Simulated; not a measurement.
# Cd4Fe4O12, PBE +U: a self-consistent calculation at fixed positions

Program: an electronic-structure code (development build), plane waves with its own PAW datasets. The cell is a known structure type with other elements put in, at an estimated volume. It was generated, and needn't be a real material.

## Input

Lengths are in Å, energies in eV and positions fractional. Keys for the starting density, mixing and convergence are left out.

```yaml
crystal:
  lattice:
    - [5.31734869, 9.20990721, 0.0]
    - [-2.65867435, 4.6049536, 0.0]
    - [0.0, -3.06996874, 4.41119204]
  atoms:
    - { symbol: Cd, position: [0.0, 0.0, 0.0] }
    - { symbol: Cd, position: [0.5, 0.0, 0.0] }
    - { symbol: Cd, position: [0.25, 0.5, 0.5] }
    - { symbol: Cd, position: [0.75, 0.5, 0.5] }
    - { symbol: Fe, position: [0.110415, 0.22083, 0.66249] }
    - { symbol: Fe, position: [0.610415, 0.22083, 0.66249] }
    - { symbol: Fe, position: [0.360415, 0.72083, 0.16249] }
    - { symbol: Fe, position: [0.860415, 0.72083, 0.16249] }
    - { symbol: O, position: [0.20043, 0.52216, 0.85798] }
    - { symbol: O, position: [0.70043, 0.52216, 0.85798] }
    - { symbol: O, position: [0.46748, 0.40086, 0.85798] }
    - { symbol: O, position: [0.96748, 0.40086, 0.85798] }
    - { symbol: O, position: [0.26108, 0.93496, 0.85798] }
    - { symbol: O, position: [0.76108, 0.93496, 0.85798] }
    - { symbol: O, position: [0.21748, 0.02216, 0.35798] }
    - { symbol: O, position: [0.71748, 0.02216, 0.35798] }
    - { symbol: O, position: [0.01108, 0.90086, 0.35798] }
    - { symbol: O, position: [0.51108, 0.90086, 0.35798] }
    - { symbol: O, position: [0.45043, 0.43496, 0.35798] }
    - { symbol: O, position: [0.95043, 0.43496, 0.35798] }
kpoints:
  mp_grid: { grid: [2, 4, 4], shift: [0.0, 0.0, 0.5] }
magnetization:
  spin_polarized: true
scf:
  occupations: { method: fermi_dirac }
hamiltonian:
  pseudopotentials: { kind: paw }
  xc: pbe
  hubbard:
    projectors: all-electron-ortho-atomic
    sites: [{ species: Fe, l: d, u_eff: 1.23 }]
basis:
  ecutwfc: 420
```

## Result

- Free energy: -57734.6716 eV per cell, -2886.7336 eV per atom (its zero depends on the PAW datasets)
- Energy extrapolated to zero smearing: -57734.6036 eV per cell
- Valence electrons: 216
- k-points at the start of the run: 16 (the crystal's symmetry wasn't imposed)
- Spin: collinear

Electrons near each atom are the smooth valence density's integral over a sphere (radii in Å: Cd 1.40, Fe 1.40, O 0.95). The spheres may overlap, only waves up to 11 Å⁻¹ are summed, and the values aren't ionic charges. The spin moments are the program's own, from other spheres that don't overlap.

| Atom | Electrons | Spin moment, μB |
|---|---|---|
| Cd 1 | 18.80 | 0.01 |
| Cd 2 | 18.80 | -0.01 |
| Cd 3 | 18.80 | 0.00 |
| Cd 4 | 18.80 | 0.00 |
| Fe 5 | 16.63 | 2.85 |
| Fe 6 | 16.63 | -2.85 |
| Fe 7 | 16.62 | -2.92 |
| Fe 8 | 16.62 | 2.92 |
| O 9 | 5.68 | 0.12 |
| O 10 | 5.68 | -0.12 |
| O 11 | 5.67 | -0.06 |
| O 12 | 5.67 | 0.06 |
| O 13 | 5.68 | 0.07 |
| O 14 | 5.68 | -0.07 |
| O 15 | 5.68 | -0.09 |
| O 16 | 5.68 | 0.09 |
| O 17 | 5.68 | 0.05 |
| O 18 | 5.68 | -0.05 |
| O 19 | 5.68 | -0.07 |
| O 20 | 5.68 | 0.07 |

Long-wave Fourier components of the smooth valence density, as its integral over the cell times exp(-iG·r), in electrons:

| h k l | d, Å | Re | Im |
|---|---|---|---|
| 2 0 0 | 4.349 | -0.03 | -0.02 |
| 2 1 -1 | 4.349 | 0.02 | -0.01 |
| 2 0 -1 | 3.780 | 2.62 | 31.1 |
| 0 1 -1 | 3.780 | 2.64 | 31.1 |
| 2 1 0 | 3.780 | 2.61 | -31.1 |
| 0 1 1 | 2.687 | 72.4 | 16.0 |
| 2 0 1 | 2.687 | 72.4 | 16.0 |
| 2 1 -2 | 2.687 | 72.4 | -16.0 |
| 2 -1 0 | 2.659 | 72.7 | 0.02 |
| 4 1 -1 | 2.659 | 72.7 | -0.02 |
| 2 2 -1 | 2.659 | 72.7 | -0.01 |
| 2 0 -2 | 2.295 | 0.03 | 0.03 |
| 2 -1 -1 | 2.277 | 15.7 | 12.6 |
| 2 -1 1 | 2.277 | -15.7 | 12.7 |

This state isn't known to be the ground state.
